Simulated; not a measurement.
# Li2AgSn, a composed functional: a self-consistent calculation at fixed positions

Program: an electronic-structure code (development build), plane waves with its own PAW datasets. The cell is strained, with displaced atoms. It was generated, and needn't be a real material.

## Input

Lengths are in Å, energies in eV and positions fractional. Keys for the starting density, mixing and convergence are left out.

```yaml
crystal:
  lattice:
    - [-0.029032, 3.094734, 3.087481]
    - [3.127282, -0.062987, 3.121437]
    - [3.187661, 3.189068, -0.123366]
  atoms:
    - { symbol: Li, position: [0.495404, 0.490831, 0.48634] }
    - { symbol: Ag, position: [0.718299, 0.76704, 0.748695] }
    - { symbol: Li, position: [0.23962, 0.19137, 0.256531] }
    - { symbol: Sn, position: [0.959473, 0.034818, 0.012275] }
kpoints:
  mp_grid: { grid: [4, 3, 3], shift: [0, 0, 0] }
magnetization:
  spin_polarized: false
scf:
  occupations: { method: fermi_dirac }
hamiltonian:
  pseudopotentials: { kind: paw }
  xc: { preset: r2scan0, exx: 0.277 }
basis:
  ecutwfc: 500
```

## Result

The hybrid ran on the mesh above. Its free energy and density were then corrected to a 5×5×5 mesh, by adding the change that an r2SCAN run showed between the two meshes.

- Free energy: -14053.2503 eV per cell, -3513.3126 eV per atom (its zero depends on the PAW datasets)
- Valence electrons: 39
- k-points at the start of the run: 19
- Spin: not polarised

Electrons near each atom are the smooth valence density's integral over a sphere (radii in Å: Li 1.40, Ag 1.40, Sn 1.40). The spheres may overlap, only waves up to 11 Å⁻¹ are summed, and the values aren't ionic charges.

| Atom | Electrons |
|---|---|
| Li 1 | 2.80 |
| Ag 2 | 18.28 |
| Li 3 | 2.95 |
| Sn 4 | 12.43 |

Long-wave Fourier components of the smooth valence density, as the integral over the cell of the density times exp(-iG·r), in electrons:

| h k l | d, Å | Re | Im |
|---|---|---|---|
| 0 0 1 | 3.768 | 7.38 | 11.5 |
| 0 1 0 | 3.674 | 9.55 | 10.1 |
| 1 0 0 | 3.621 | 4.40 | 14.2 |
| 1 1 1 | 3.577 | 7.97 | -12.9 |
| 0 1 1 | 3.171 | -4.82 | -1.55 |
| 1 0 1 | 3.170 | -4.46 | -1.03 |
| 1 1 0 | 3.162 | -4.36 | -1.55 |
| 0 1 -1 | 2.296 | 18.9 | -1.40 |
| 1 0 -1 | 2.271 | 18.5 | 3.91 |
| 1 1 2 | 2.252 | 18.5 | 1.27 |
| 1 -1 0 | 2.232 | 17.5 | 5.09 |
| 1 2 1 | 2.209 | 17.8 | -0.16 |
| 2 1 1 | 2.186 | 17.5 | 4.96 |
| 1 1 -1 | 1.951 | 3.51 | 7.25 |

This state isn't known to be the ground state.
